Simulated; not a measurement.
# RhF5Cu, a composed functional: a self-consistent calculation at fixed positions

Program: an electronic-structure code (development build), plane waves with its own PAW datasets. The cell is a known structure type with other elements put in, then strained and with its atoms displaced. It was generated, and needn't be a real material.

## Input

Lengths are in Å, energies in eV and positions fractional. Keys for the starting density, mixing and convergence are left out.

```yaml
crystal:
  lattice:
    - [5.308538, 0.095519, -0.054293]
    - [0.116736, 4.774621, 0.021285]
    - [-0.595474, -1.065911, 3.366715]
  atoms:
    - { symbol: Rh, position: [0.010961, 0.994408, 0.996228] }
    - { symbol: F, position: [0.136818, 0.280815, 0.780224] }
    - { symbol: F, position: [0.872446, 0.694552, 0.1988] }
    - { symbol: F, position: [0.503976, 0.492924, 0.505747] }
    - { symbol: F, position: [0.645892, 0.124114, 0.854234] }
    - { symbol: F, position: [0.298701, 0.845529, 0.10712] }
    - { symbol: Cu, position: [0.48194, 0.516332, 0.0094] }
kpoints:
  mp_grid: { grid: [2, 3, 4], shift: [0, 0, 0] }
magnetization:
  spin_polarized: false
scf:
  occupations: { method: gaussian, width: 0.0212 }
hamiltonian:
  pseudopotentials: { kind: paw }
  xc: { exchange: pbesol, correlation: pbesol, exx: { coeff: 0.288 } }
basis:
  ecutwfc: 420
```

## Result

The hybrid ran on the mesh above. Its free energy and density were then corrected to a 4×4×5 mesh, by adding the change that a PBEsol run showed between the two meshes.

- Free energy: -16969.3657 eV per cell, -2424.1951 eV per atom (its zero depends on the PAW datasets)
- Valence electrons: 71
- k-points at the start of the run: 14
- Spin: not polarised

Electrons near each atom are the smooth valence density's integral over a sphere (radii in Å: Rh 1.40, F 0.96, Cu 1.40). The spheres may overlap, only waves up to 11 Å⁻¹ are summed, and the values aren't ionic charges.

| Atom | Electrons |
|---|---|
| Rh 1 | 16.73 |
| F 2 | 6.74 |
| F 3 | 6.70 |
| F 4 | 6.79 |
| F 5 | 6.72 |
| F 6 | 6.98 |
| Cu 7 | 19.63 |

Long-wave Fourier components of the smooth valence density, as its integral over the cell times exp(-iG·r), in electrons:

| h k l | d, Å | Re | Im |
|---|---|---|---|
| 1 0 0 | 5.221 | -6.53 | -3.91 |
| 0 1 0 | 4.560 | -4.65 | 2.32 |
| 1 -1 0 | 3.455 | 26.9 | 0.12 |
| 1 1 0 | 3.414 | 26.3 | 0.65 |
| 0 0 1 | 3.365 | 31.6 | 0.79 |
| 0 1 -1 | 3.195 | -10.6 | 1.09 |
| 1 0 -1 | 3.088 | -0.69 | -2.65 |
| 1 1 -1 | 2.942 | 21.7 | 1.73 |
| 1 0 1 | 2.625 | 0.71 | -3.98 |
| 2 0 0 | 2.611 | 20.9 | -0.39 |
| 1 -1 1 | 2.550 | 2.45 | 0.51 |
| 0 1 1 | 2.392 | 17.8 | 5.80 |
| 1 -1 -1 | 2.292 | 19.3 | 1.24 |
| 0 2 0 | 2.280 | 15.6 | -3.09 |

This state isn't known to be the ground state.
